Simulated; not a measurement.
# Cs4H12B11, PBE: a self-consistent calculation at fixed positions

Program: an electronic-structure code (development build), plane waves with its own PAW datasets. The cell is a crystal's, with a point defect. It was generated, and needn't be a real material.

## Input

Lengths are in Å, energies in eV and positions fractional. Keys for the starting density, mixing and convergence are left out.

```yaml
crystal:
  lattice:
    - [-4.669734, 0.221084, 4.85715]
    - [4.707541, -0.000403, 4.894957]
    - [-0.221487, 9.415055, 0.220681]
  atoms:
    - { symbol: Cs, position: [0.00273, 0.496313, 0.247261] }
    - { symbol: Cs, position: [0.493606, 0.002646, 0.749232] }
    - { symbol: Cs, position: [0.998264, 0.498522, 0.748756] }
    - { symbol: Cs, position: [0.492493, 0.004523, 0.245687] }
    - { symbol: H, position: [0.252637, 0.742365, 0.502622] }
    - { symbol: H, position: [0.752169, 0.251881, 0.999586] }
    - { symbol: H, position: [0.99687, 0.001557, 0.245659] }
    - { symbol: H, position: [0.505461, 0.503385, 0.745562] }
    - { symbol: H, position: [0.241707, 0.748608, 0.003916] }
    - { symbol: H, position: [0.738314, 0.255603, 0.500106] }
    - { symbol: H, position: [0.997988, 0.003241, 0.752092] }
    - { symbol: H, position: [0.508018, 0.503011, 0.25947] }
    - { symbol: H, position: [0.244569, 0.243035, 0.998016] }
    - { symbol: H, position: [0.737911, 0.741975, 0.500582] }
    - { symbol: H, position: [0.260654, 0.261416, 0.502837] }
    - { symbol: H, position: [0.753718, 0.750762, 0.001435] }
    - { symbol: B, position: [0.376915, 0.626669, 0.500135] }
    - { symbol: B, position: [0.873566, 0.122816, 0.996718] }
    - { symbol: B, position: [0.001512, 0.002153, 0.134376] }
    - { symbol: B, position: [0.497481, 0.494037, 0.633861] }
    - { symbol: B, position: [0.117378, 0.866736, 0.998435] }
    - { symbol: B, position: [0.622338, 0.377365, 0.496306] }
    - { symbol: B, position: [0.999569, 0.004844, 0.874817] }
    - { symbol: B, position: [0.503078, 0.492219, 0.372354] }
    - { symbol: B, position: [0.125027, 0.12007, 0.998134] }
    - { symbol: B, position: [0.630465, 0.61814, 0.500314] }
    - { symbol: B, position: [0.371072, 0.37634, 0.500071] }
kpoints:
  mp_grid: { grid: [3, 3, 2], shift: [0.0, 0.0, 0.0] }
magnetization:
  spin_polarized: false
scf:
  occupations: { method: fermi_dirac }
  lower_state_search: "off"
hamiltonian:
  pseudopotentials: { kind: paw }
  xc: pbe
basis:
  ecutwfc: 420
```

## Result

- Free energy: -24588.9387 eV per cell, -910.7014 eV per atom (its zero depends on the PAW datasets)
- Energy extrapolated to zero smearing: -24588.8142 eV per cell
- Valence electrons: 81
- k-points at the start of the run: 10
- Spin: not polarised

Electrons near each atom are the smooth valence density's integral over a sphere (radii in Å: Cs 1.40, H 0.66, B 1.15). The spheres may overlap, only waves up to 11 Å⁻¹ are summed, and the values aren't ionic charges.

| Atom | Electrons |
|---|---|
| Cs 1 | 6.69 |
| Cs 2 | 6.69 |
| Cs 3 | 6.69 |
| Cs 4 | 6.69 |
| H 5 | 0.84 |
| H 6 | 0.79 |
| H 7 | 0.91 |
| H 8 | 0.90 |
| H 9 | 0.82 |
| H 10 | 0.85 |
| H 11 | 0.81 |
| H 12 | 0.89 |
| H 13 | 0.80 |
| H 14 | 0.83 |
| H 15 | 0.86 |
| H 16 | 0.53 |
| B 17 | 3.76 |
| B 18 | 3.50 |
| B 19 | 3.53 |
| B 20 | 3.74 |
| B 21 | 3.42 |
| B 22 | 3.96 |
| B 23 | 3.62 |
| B 24 | 3.92 |
| B 25 | 3.68 |
| B 26 | 3.75 |
| B 27 | 3.80 |

Long-wave Fourier components of the smooth valence density, as its integral over the cell times exp(-iG·r), in electrons:

| h k l | d, Å | Re | Im |
|---|---|---|---|
| 0 0 1 | 9.400 | -2.61 | 0.07 |
| 0 1 0 | 6.786 | -2.31 | -2.45 |
| 1 0 0 | 6.722 | -1.95 | -2.13 |
| 1 0 1 | 5.647 | 19.2 | -1.58 |
| 0 1 -1 | 5.507 | 19.3 | -1.31 |
| 0 1 1 | 5.497 | 19.1 | -1.35 |
| 1 0 -1 | 5.304 | 18.9 | -1.39 |
| 1 1 0 | 4.872 | -0.77 | -2.51 |
| 0 0 2 | 4.700 | -3.39 | -0.38 |
| 1 -1 0 | 4.685 | -2.54 | -0.86 |
| 1 1 1 | 4.410 | -0.24 | -2.23 |
| 1 -1 1 | 4.274 | -2.38 | 0.17 |
| 1 1 -1 | 4.246 | -0.36 | -2.11 |
| 1 -1 -1 | 4.116 | -1.99 | 0.16 |

This state isn't known to be the ground state.
